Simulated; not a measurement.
# Si4Ir4Er4, BLYP: a self-consistent calculation at fixed positions

Program: an electronic-structure code (development build), plane waves with its own PAW datasets. The cell is strained, with displaced atoms. It was generated, and needn't be a real material.

## Input

Lengths are in Å, energies in eV and positions fractional. Keys for the starting density, mixing and convergence are left out.

```yaml
crystal:
  lattice:
    - [6.565289, 0.000167, -0.015796]
    - [0.000103, 4.008514, -0.016384]
    - [-0.01746, -0.029323, 7.230016]
  atoms:
    - { symbol: Si, position: [0.256153, 0.253248, 0.336465] }
    - { symbol: Si, position: [0.245374, 0.719028, 0.87843] }
    - { symbol: Si, position: [0.746416, 0.236754, 0.146434] }
    - { symbol: Si, position: [0.738761, 0.772353, 0.599067] }
    - { symbol: Ir, position: [0.166202, 0.218331, 0.04412] }
    - { symbol: Ir, position: [0.327542, 0.793871, 0.561882] }
    - { symbol: Ir, position: [0.66387, 0.211694, 0.399078] }
    - { symbol: Ir, position: [0.838342, 0.820563, 0.957017] }
    - { symbol: Er, position: [0.047098, 0.243142, 0.692945] }
    - { symbol: Er, position: [0.488095, 0.762339, 0.192971] }
    - { symbol: Er, position: [0.52682, 0.236708, 0.817398] }
    - { symbol: Er, position: [0.985092, 0.675797, 0.306214] }
kpoints:
  mp_grid: { grid: [3, 5, 3], shift: [0.0, 0.5, 0.0] }
magnetization:
  spin_polarized: false
scf:
  occupations: { method: fermi_dirac }
  lower_state_search: "off"
hamiltonian:
  pseudopotentials: { kind: paw }
  xc: blyp
basis:
  ecutwfc: 420
```

## Result

- Free energy: -98837.8483 eV per cell, -8236.4874 eV per atom (its zero depends on the PAW datasets)
- Energy extrapolated to zero smearing: -98836.8799 eV per cell
- Valence electrons: 172
- k-points at the start of the run: 23
- Spin: not polarised

Electrons near each atom are the smooth valence density's integral over a sphere (radii in Å: Si 1.40, Ir 1.40, Er 1.40). The spheres may overlap, only waves up to 11 Å⁻¹ are summed, and the values aren't ionic charges.

| Atom | Electrons |
|---|---|
| Si 1 | 4.14 |
| Si 2 | 4.11 |
| Si 3 | 5.31 |
| Si 4 | 3.73 |
| Ir 5 | 16.52 |
| Ir 6 | 16.23 |
| Ir 7 | 16.72 |
| Ir 8 | 16.28 |
| Er 9 | 20.40 |
| Er 10 | 20.56 |
| Er 11 | 20.34 |
| Er 12 | 20.50 |

Long-wave Fourier components of the smooth valence density, as its integral over the cell times exp(-iG·r), in electrons:

| h k l | d, Å | Re | Im |
|---|---|---|---|
| 0 0 1 | 7.230 | 4.31 | -5.20 |
| 1 0 0 | 6.565 | -0.24 | -2.72 |
| 1 0 -1 | 4.872 | -8.90 | 0.82 |
| 1 0 1 | 4.849 | 6.98 | 4.47 |
| 0 1 0 | 4.008 | 10.1 | -2.89 |
| 0 0 2 | 3.615 | -16.6 | 4.15 |
| 0 1 -1 | 3.518 | -31.7 | -10.3 |
| 0 1 1 | 3.494 | 41.2 | 4.89 |
| 1 1 0 | 3.421 | -9.51 | 0.94 |
| 1 -1 0 | 3.421 | -6.79 | 2.64 |
| 2 0 0 | 3.283 | 30.4 | -9.10 |
| 1 0 -2 | 3.173 | 29.2 | 0.57 |
| 1 0 2 | 3.160 | -23.0 | -4.53 |
| 1 1 -1 | 3.104 | -18.6 | -0.15 |

This state isn't known to be the ground state.
